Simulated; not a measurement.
# VF3, PBE +U: a self-consistent calculation at fixed positions

Program: an electronic-structure code (development build), plane waves with its own PAW datasets. The cell is a known structure type with other elements put in, at an estimated volume. It was generated, and needn't be a real material.

## Input

Lengths are in Å, energies in eV and positions fractional. Keys for the starting density, mixing and convergence are left out.

```yaml
crystal:
  lattice:
    - [3.81192939, 0.0, 0.0]
    - [0.0, 3.81192939, 0.0]
    - [0.0, 0.0, 3.81192939]
  atoms:
    - { symbol: V, position: [0.0, 0.0, 0.0], spin: 2.0 }
    - { symbol: F, position: [0.5, 0.0, 0.0] }
    - { symbol: F, position: [0.0, 0.5, 0.0] }
    - { symbol: F, position: [0.0, 0.0, 0.5] }
kpoints:
  mp_grid: { grid: [5, 5, 5], shift: [0.5, 0.5, 0.5] }
magnetization:
  spin_polarized: true
scf:
  occupations: { method: fermi_dirac }
hamiltonian:
  pseudopotentials: { kind: paw }
  xc: pbe
  hubbard:
    projectors: all-electron-ortho-atomic
    sites: [{ species: V, l: d, u_eff: 1.72 }]
basis:
  ecutwfc: 420
```

## Result

- Free energy: -5339.4964 eV per cell, -1334.8741 eV per atom (its zero depends on the PAW datasets)
- Energy extrapolated to zero smearing: -5339.4871 eV per cell
- Valence electrons: 34
- k-points at the start of the run: 63 (the crystal's symmetry wasn't imposed)
- Spin: collinear
- Total spin moment of the cell: about 2.0 μB

Electrons near each atom are the smooth valence density's integral over a sphere (radii in Å: V 1.40, F 0.96). The spheres may overlap, only waves up to 11 Å⁻¹ are summed, and the values aren't ionic charges. The spin moments are the program's own, from other spheres that don't overlap.

| Atom | Electrons | Spin moment, μB |
|---|---|---|
| V 1 | 13.15 | 1.50 |
| F 2 | 6.78 | 0.02 |
| F 3 | 6.78 | 0.02 |
| F 4 | 6.78 | 0.02 |

Eigenvalues of the Hubbard occupation matrices (spin up; spin down):

- V 1 3d: 0.18 0.20 0.20 0.97 0.97; 0.08 0.08 0.09 0.18 0.18

Long-wave Fourier components of the smooth valence density, as the integral over the cell of the density times exp(-iG·r), in electrons:

| h k l | d, Å | Re | Im |
|---|---|---|---|
| 0 0 1 | 3.812 | 15.4 | 0.00 |
| 0 1 0 | 3.812 | 15.4 | 0.00 |
| 1 0 0 | 3.812 | 15.4 | 0.00 |
| 0 1 1 | 2.695 | 2.47 | 0.00 |
| 0 1 -1 | 2.695 | 2.37 | 0.00 |
| 1 0 1 | 2.695 | 2.37 | 0.00 |
| 1 0 -1 | 2.695 | 2.47 | 0.00 |
| 1 1 0 | 2.695 | 2.37 | 0.00 |
| 1 -1 0 | 2.695 | 2.47 | 0.00 |
| 1 1 1 | 2.201 | -6.83 | 0.00 |
| 1 1 -1 | 2.201 | -6.83 | 0.00 |
| 1 -1 1 | 2.201 | -6.83 | 0.00 |
| 1 -1 -1 | 2.201 | -6.76 | 0.00 |
| 0 0 2 | 1.906 | 16.8 | 0.00 |

This state isn't known to be the ground state.
